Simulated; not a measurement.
# Cl2Na6, LDA: a self-consistent calculation at fixed positions

Program: an electronic-structure code (development build), plane waves with its own PAW datasets. The cell is a known structure type with other elements put in, at an estimated volume, with no exact symmetry. It was generated, and needn't be a real material.

## Input

Lengths are in Å, energies in eV and positions fractional. Keys for the starting density, mixing and convergence are left out.

```yaml
crystal:
  lattice:
    - [5.28460095, 0.04421719, -0.04348335]
    - [-2.60400729, 4.5721382, -0.00551954]
    - [-0.07676297, -0.05556888, 9.19564728]
  atoms:
    - { symbol: Cl, position: [0.303414, 0.629632, 0.234378] }
    - { symbol: Cl, position: [0.724188, 0.371146, 0.751395] }
    - { symbol: Na, position: [0.982937, 0.012955, 0.288577] }
    - { symbol: Na, position: [0.98314, 0.991672, 0.767656] }
    - { symbol: Na, position: [0.285358, 0.686325, 0.598653] }
    - { symbol: Na, position: [0.692432, 0.306517, 0.068812] }
    - { symbol: Na, position: [0.385182, 0.637817, 0.899333] }
    - { symbol: Na, position: [0.716887, 0.379258, 0.397344] }
kpoints:
  mp_grid: { grid: [4, 4, 2], shift: [0.5, 0.0, 0.5] }
magnetization:
  spin_polarized: false
scf:
  occupations: { method: fermi_dirac }
  lower_state_search: "off"
hamiltonian:
  pseudopotentials: { kind: paw }
  xc: lda
basis:
  ecutwfc: 420
```

## Result

- Free energy: -10892.0058 eV per cell, -1361.5007 eV per atom (its zero depends on the PAW datasets)
- Energy extrapolated to zero smearing: -10891.9614 eV per cell
- Valence electrons: 68
- k-points at the start of the run: 16
- Spin: not polarised

Electrons near each atom are the smooth valence density's integral over a sphere (radii in Å: Cl 1.28, Na 1.40). The spheres may overlap, only waves up to 11 Å⁻¹ are summed, and the values aren't ionic charges.

| Atom | Electrons |
|---|---|
| Cl 1 | 6.12 |
| Cl 2 | 6.14 |
| Na 3 | 8.25 |
| Na 4 | 8.27 |
| Na 5 | 8.25 |
| Na 6 | 8.23 |
| Na 7 | 8.27 |
| Na 8 | 8.25 |

Long-wave Fourier components of the smooth valence density, as its integral over the cell times exp(-iG·r), in electrons:

| h k l | d, Å | Re | Im |
|---|---|---|---|
| 0 0 1 | 9.194 | 0.44 | 1.52 |
| 1 0 0 | 4.613 | 0.98 | 3.95 |
| 0 0 2 | 4.597 | -12.7 | 5.88 |
| 0 1 0 | 4.593 | -8.00 | 0.27 |
| 1 -1 0 | 4.548 | -6.44 | 2.89 |
| 1 0 -1 | 4.157 | -10.2 | 3.14 |
| 0 1 -1 | 4.129 | 6.16 | -2.68 |
| 1 0 1 | 4.090 | -0.65 | 0.69 |
| 0 1 1 | 4.090 | -7.94 | -2.75 |
| 1 -1 -1 | 4.090 | 5.04 | 2.51 |
| 1 -1 1 | 4.063 | -1.83 | 3.86 |
| 1 0 -2 | 3.290 | -9.86 | -1.02 |
| 0 1 -2 | 3.269 | -13.8 | -2.17 |
| 1 -1 -2 | 3.247 | -14.1 | -13.5 |

This state isn't known to be the ground state.
